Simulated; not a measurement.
# Mg2Si8Os6, PBE: a self-consistent calculation at fixed positions

Program: an electronic-structure code (development build), plane waves with its own PAW datasets. The cell is a known structure type with other elements put in, then strained and with its atoms displaced. It was generated, and needn't be a real material.

## Input

Lengths are in Å, energies in eV and positions fractional. Keys for the starting density, mixing and convergence are left out.

```yaml
crystal:
  lattice:
    - [3.455075, -0.059433, 0.089451]
    - [1.848523, -6.552571, 0.09645]
    - [-0.299664, 0.085122, -11.36135]
  atoms:
    - { symbol: Mg, position: [0.484761, 0.996015, 0.991522] }
    - { symbol: Mg, position: [0.462368, 0.012007, 0.498698] }
    - { symbol: Si, position: [0.166983, 0.670739, 0.881434] }
    - { symbol: Si, position: [0.842446, 0.309591, 0.386716] }
    - { symbol: Si, position: [0.83787, 0.303339, 0.112161] }
    - { symbol: Si, position: [0.170172, 0.701258, 0.609949] }
    - { symbol: Si, position: [0.388085, 0.239754, 0.748295] }
    - { symbol: Si, position: [0.600393, 0.783279, 0.250109] }
    - { symbol: Os, position: [0.014969, 0.978134, 0.754765] }
    - { symbol: Os, position: [0.95719, 0.031267, 0.254751] }
    - { symbol: Si, position: [0.616846, 0.715073, 0.753534] }
    - { symbol: Si, position: [0.318005, 0.296197, 0.253441] }
    - { symbol: Os, position: [0.190689, 0.601764, 0.396893] }
    - { symbol: Os, position: [0.828132, 0.421753, 0.898792] }
    - { symbol: Os, position: [0.782305, 0.386191, 0.600531] }
    - { symbol: Os, position: [0.170737, 0.606002, 0.10708] }
kpoints:
  mp_grid: { grid: [5, 3, 2], shift: [0.0, 0.5, 0.0] }
magnetization:
  spin_polarized: false
scf:
  occupations: { method: fermi_dirac }
  lower_state_search: "off"
hamiltonian:
  pseudopotentials: { kind: paw }
  xc: pbe
basis:
  ecutwfc: 420
```

## Result

- Free energy: -77239.5022 eV per cell, -4827.4689 eV per atom (its zero depends on the PAW datasets)
- Energy extrapolated to zero smearing: -77239.3501 eV per cell
- Valence electrons: 148
- k-points at the start of the run: 16
- Spin: not polarised

Electrons near each atom are the smooth valence density's integral over a sphere (radii in Å: Mg 1.40, Si 1.40, Os 1.40). The spheres may overlap, only waves up to 11 Å⁻¹ are summed, and the values aren't ionic charges.

| Atom | Electrons |
|---|---|
| Mg 1 | 8.74 |
| Mg 2 | 8.77 |
| Si 3 | 4.16 |
| Si 4 | 4.08 |
| Si 5 | 3.82 |
| Si 6 | 3.84 |
| Si 7 | 3.67 |
| Si 8 | 3.76 |
| Os 9 | 15.18 |
| Os 10 | 15.29 |
| Si 11 | 4.32 |
| Si 12 | 4.27 |
| Os 13 | 14.77 |
| Os 14 | 14.93 |
| Os 15 | 14.74 |
| Os 16 | 14.71 |

Long-wave Fourier components of the smooth valence density, as its integral over the cell times exp(-iG·r), in electrons:

| h k l | d, Å | Re | Im |
|---|---|---|---|
| 0 0 1 | 11.349 | -0.44 | -0.17 |
| 0 1 0 | 6.519 | -4.83 | -0.19 |
| 0 1 -1 | 5.688 | -9.18 | 2.83 |
| 0 0 2 | 5.675 | -4.34 | 2.82 |
| 0 1 1 | 5.619 | 6.64 | 3.23 |
| 0 1 -2 | 4.310 | -16.4 | -0.57 |
| 0 1 2 | 4.251 | -19.6 | 0.09 |
| 0 0 3 | 3.783 | -1.18 | 1.68 |
| 1 1 0 | 3.365 | 14.7 | -0.43 |
| 1 0 0 | 3.307 | 19.4 | -0.69 |
| 0 1 -3 | 3.292 | -19.6 | -0.93 |
| 1 1 -1 | 3.274 | -25.4 | -1.03 |
| 0 2 0 | 3.260 | 36.6 | -2.53 |
| 0 1 3 | 3.252 | 21.7 | -0.92 |

This state isn't known to be the ground state.
